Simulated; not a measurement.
# Lu2Cl2O4H4, PBE: a self-consistent calculation at fixed positions

Program: an electronic-structure code (development build), plane waves with its own PAW datasets. The cell is a slab in vacuum. It was generated, and needn't be a real material.

## Input

Lengths are in Å, energies in eV and positions fractional. Keys for the starting density, mixing and convergence are left out.

```yaml
crystal:
  lattice:
    - [3.452636, 0.0, 0.0]
    - [0.022388, -6.030549, 0.0]
    - [0.0, 0.0, 17.907334]
  atoms:
    - { symbol: Lu, position: [0.273881, 0.10341, 0.211441] }
    - { symbol: Lu, position: [0.773592, 0.610102, 0.136305] }
    - { symbol: Cl, position: [0.792518, 0.959493, 0.317293] }
    - { symbol: Cl, position: [0.245854, 0.752611, 0.033266] }
    - { symbol: O, position: [0.782959, 0.000919, 0.143336] }
    - { symbol: O, position: [0.292674, 0.73105, 0.21106] }
    - { symbol: H, position: [0.756181, 0.058604, 0.093585] }
    - { symbol: H, position: [0.280263, 0.669423, 0.257102] }
    - { symbol: O, position: [0.755204, 0.357278, 0.236535] }
    - { symbol: O, position: [0.265074, 0.36592, 0.122663] }
    - { symbol: H, position: [0.80901, 0.437466, 0.280613] }
    - { symbol: H, position: [0.258912, 0.297132, 0.075365] }
kpoints:
  mp_grid: { grid: [5, 3, 1], shift: [0.0, 0.0, 0.0] }
magnetization:
  spin_polarized: false
scf:
  occupations: { method: fermi_dirac }
  lower_state_search: "off"
hamiltonian:
  pseudopotentials: { kind: paw }
  xc: pbe
basis:
  ecutwfc: 420
```

## Result

- Free energy: -33970.4504 eV per cell, -2830.8709 eV per atom (its zero depends on the PAW datasets)
- Energy extrapolated to zero smearing: -33970.4504 eV per cell
- Valence electrons: 92
- k-points at the start of the run: 8
- Spin: not polarised

Electrons near each atom are the smooth valence density's integral over a sphere (radii in Å: Lu 1.40, Cl 1.28, O 0.95, H 0.66). The spheres may overlap, only waves up to 11 Å⁻¹ are summed, and the values aren't ionic charges.

| Atom | Electrons |
|---|---|
| Lu 1 | 23.10 |
| Lu 2 | 23.00 |
| Cl 3 | 6.27 |
| Cl 4 | 6.28 |
| O 5 | 5.95 |
| O 6 | 5.99 |
| H 7 | 1.07 |
| H 8 | 1.23 |
| O 9 | 5.91 |
| O 10 | 5.95 |
| H 11 | 1.11 |
| H 12 | 1.12 |

Long-wave Fourier components of the smooth valence density, as its integral over the cell times exp(-iG·r), in electrons:

| h k l | d, Å | Re | Im |
|---|---|---|---|
| 0 0 1 | 17.907 | 37.3 | -73.6 |
| 0 0 2 | 8.954 | -35.6 | -48.4 |
| 0 1 0 | 6.030 | 3.68 | 4.66 |
| 0 0 3 | 5.969 | -36.6 | 5.89 |
| 0 1 1 | 5.715 | -10.0 | 1.95 |
| 0 1 -1 | 5.715 | -6.54 | 14.7 |
| 0 1 2 | 5.002 | -6.86 | 22.9 |
| 0 1 -2 | 5.002 | -18.0 | 1.28 |
| 0 0 4 | 4.477 | -6.89 | 20.4 |
| 0 1 3 | 4.242 | 20.2 | 20.0 |
| 0 1 -3 | 4.242 | -9.12 | -14.4 |
| 0 1 4 | 3.595 | 23.3 | -6.60 |
| 0 1 -4 | 3.595 | 9.80 | -16.6 |
| 0 0 5 | 3.582 | 8.55 | 9.42 |

This state isn't known to be the ground state.
